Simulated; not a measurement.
# Au4Ce2In2, LDA with spin-orbit coupling: a self-consistent calculation at fixed positions

Program: an electronic-structure code (development build), plane waves with its own PAW datasets. The cell is a known structure type with other elements put in, at an estimated volume. It was generated, and needn't be a real material.

## Input

Lengths are in Å, energies in eV and positions fractional. Keys for the starting density, mixing and convergence are left out.

```yaml
crystal:
  lattice:
    - [2.353854, 4.076992, 0.0]
    - [-2.353854, 4.076992, 0.0]
    - [0.0, 0.0, 9.357527]
  atoms:
    - { symbol: Au, position: [0.3333, 0.3334, 0.5775] }
    - { symbol: Au, position: [0.6666, 0.6667, 0.0775] }
    - { symbol: Au, position: [0.3333, 0.3334, 0.9225] }
    - { symbol: Au, position: [0.6667, 0.6667, 0.4225] }
    - { symbol: Ce, position: [0.3333, 0.3334, 0.25] }
    - { symbol: Ce, position: [0.6666, 0.6667, 0.75] }
    - { symbol: In, position: [0.0, 0.0, 0.0] }
    - { symbol: In, position: [0.0, 0.0, 0.5] }
kpoints:
  mp_grid: { grid: [5, 5, 2], shift: [0.0, 0.0, 0.5] }
magnetization:
  noncollinear: true
  spin_orbit: true
scf:
  occupations: { method: fermi_dirac }
hamiltonian:
  pseudopotentials: { kind: paw_fr }
  xc: lda
basis:
  ecutwfc: 420
```

## Result

- Free energy: -75333.2927 eV per cell, -9416.6616 eV per atom (its zero depends on the PAW datasets)
- Energy extrapolated to zero smearing: -75333.0480 eV per cell
- Valence electrons: 126
- k-points at the start of the run: 25
- Spin: spinor wavefunctions, with every site's spin moment under 0.01 μB

Electrons near each atom are the smooth valence density's integral over a sphere (radii in Å: Au 1.40, Ce 1.40, In 1.40). The spheres may overlap, only waves up to 11 Å⁻¹ are summed, and the values aren't ionic charges.

| Atom | Electrons |
|---|---|
| Au 1 | 17.93 |
| Au 2 | 17.93 |
| Au 3 | 17.93 |
| Au 4 | 17.93 |
| Ce 5 | 9.29 |
| Ce 6 | 9.29 |
| In 7 | 11.60 |
| In 8 | 11.60 |

Long-wave Fourier components of the smooth valence density, as the integral over the cell of the density times exp(-iG·r), in electrons:

| h k l | d, Å | Re | Im |
|---|---|---|---|
| 0 0 2 | 4.679 | 39.3 | 0.00 |
| 0 1 0 | 4.077 | -17.0 | 0.01 |
| 1 0 0 | 4.077 | -17.0 | -0.01 |
| 1 1 0 | 4.077 | -17.0 | 0.00 |
| 0 1 1 | 3.738 | 11.6 | 0.00 |
| 0 1 -1 | 3.738 | -11.6 | 0.00 |
| 1 0 1 | 3.738 | 11.6 | 0.00 |
| 1 0 -1 | 3.738 | -11.6 | 0.00 |
| 1 1 1 | 3.738 | -11.6 | 0.00 |
| 1 1 -1 | 3.738 | 11.6 | -0.01 |
| 0 1 2 | 3.074 | 6.74 | 0.00 |
| 0 1 -2 | 3.074 | 6.74 | 0.00 |
| 1 0 2 | 3.074 | 6.74 | 0.00 |
| 1 0 -2 | 3.074 | 6.75 | -0.01 |

A later search on this cell and these settings reached a lower state, so the state above isn't the ground state. An open f shell has many self-consistent states, and a run often ends in a higher one.
